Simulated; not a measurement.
# GaNi2Hf, PBEsol: a self-consistent calculation at fixed positions

Program: an electronic-structure code (development build), plane waves with its own PAW datasets. The cell matches entry 1523077 of the Crystallography Open Database, at 1.021 times its volume per atom.

## Input

Lengths are in Å, energies in eV and positions fractional. Keys for the starting density, mixing and convergence are left out.

```yaml
crystal:
  lattice:
    - [0.0, 3.043273, 3.043273]
    - [3.043273, 0.0, 3.043273]
    - [3.043273, 3.043273, 0.0]
  atoms:
    - { symbol: Ga, position: [0.0, 0.0, 0.0] }
    - { symbol: Ni, position: [0.25, 0.25, 0.25], spin: 2, spin_axis: [-0.52539, -0.62805, -0.57403] }
    - { symbol: Ni, position: [0.75, 0.75, 0.75], spin: 2, spin_axis: [-0.95418, 0.08163, 0.28789] }
    - { symbol: Hf, position: [0.5, 0.5, 0.5] }
kpoints:
  mp_grid: { grid: [5, 5, 5], shift: [0.0, 0.0, 0.0] }
magnetization:
  noncollinear: true
  spin_orbit: false
scf:
  occupations: { method: fermi_dirac, width: 0.0769 }
hamiltonian:
  pseudopotentials: { kind: paw }
  xc: pbesol
basis:
  ecutwfc: 420
```

## Result

- Free energy: -30953.4534 eV per cell, -7738.3633 eV per atom (its zero depends on the PAW datasets)
- Energy extrapolated to zero smearing: -30953.4218 eV per cell
- Valence electrons: 75
- k-points at the start of the run: 10
- Spin: spinor wavefunctions, with every site's spin moment under 0.01 μB

Electrons near each atom are the smooth valence density's integral over a sphere (radii in Å: Ga 1.40, Ni 1.38, Hf 1.40). The spheres may overlap, only waves up to 11 Å⁻¹ are summed, and the values aren't ionic charges.

| Atom | Electrons |
|---|---|
| Ga 1 | 12.29 |
| Ni 2 | 17.84 |
| Ni 3 | 17.84 |
| Hf 4 | 24.21 |

Long-wave Fourier components of the smooth valence density, as its integral over the cell times exp(-iG·r), in electrons:

| h k l | d, Å | Re | Im |
|---|---|---|---|
| 0 0 1 | 3.514 | -9.25 | 0.00 |
| 0 1 0 | 3.514 | -9.25 | 0.00 |
| 1 0 0 | 3.514 | -9.25 | 0.00 |
| 1 1 1 | 3.514 | -9.25 | 0.00 |
| 0 1 1 | 3.043 | -0.76 | 0.00 |
| 1 0 1 | 3.043 | -0.76 | 0.00 |
| 1 1 0 | 3.043 | -0.76 | 0.00 |
| 0 1 -1 | 2.152 | 42.6 | 0.00 |
| 1 0 -1 | 2.152 | 42.6 | 0.00 |
| 1 1 2 | 2.152 | 42.6 | 0.00 |
| 1 2 1 | 2.152 | 42.6 | 0.00 |
| 1 -1 0 | 2.152 | 42.6 | 0.00 |
| 2 1 1 | 2.152 | 42.6 | 0.00 |
| 0 1 2 | 1.835 | -4.43 | 0.00 |

This state isn't known to be the ground state.
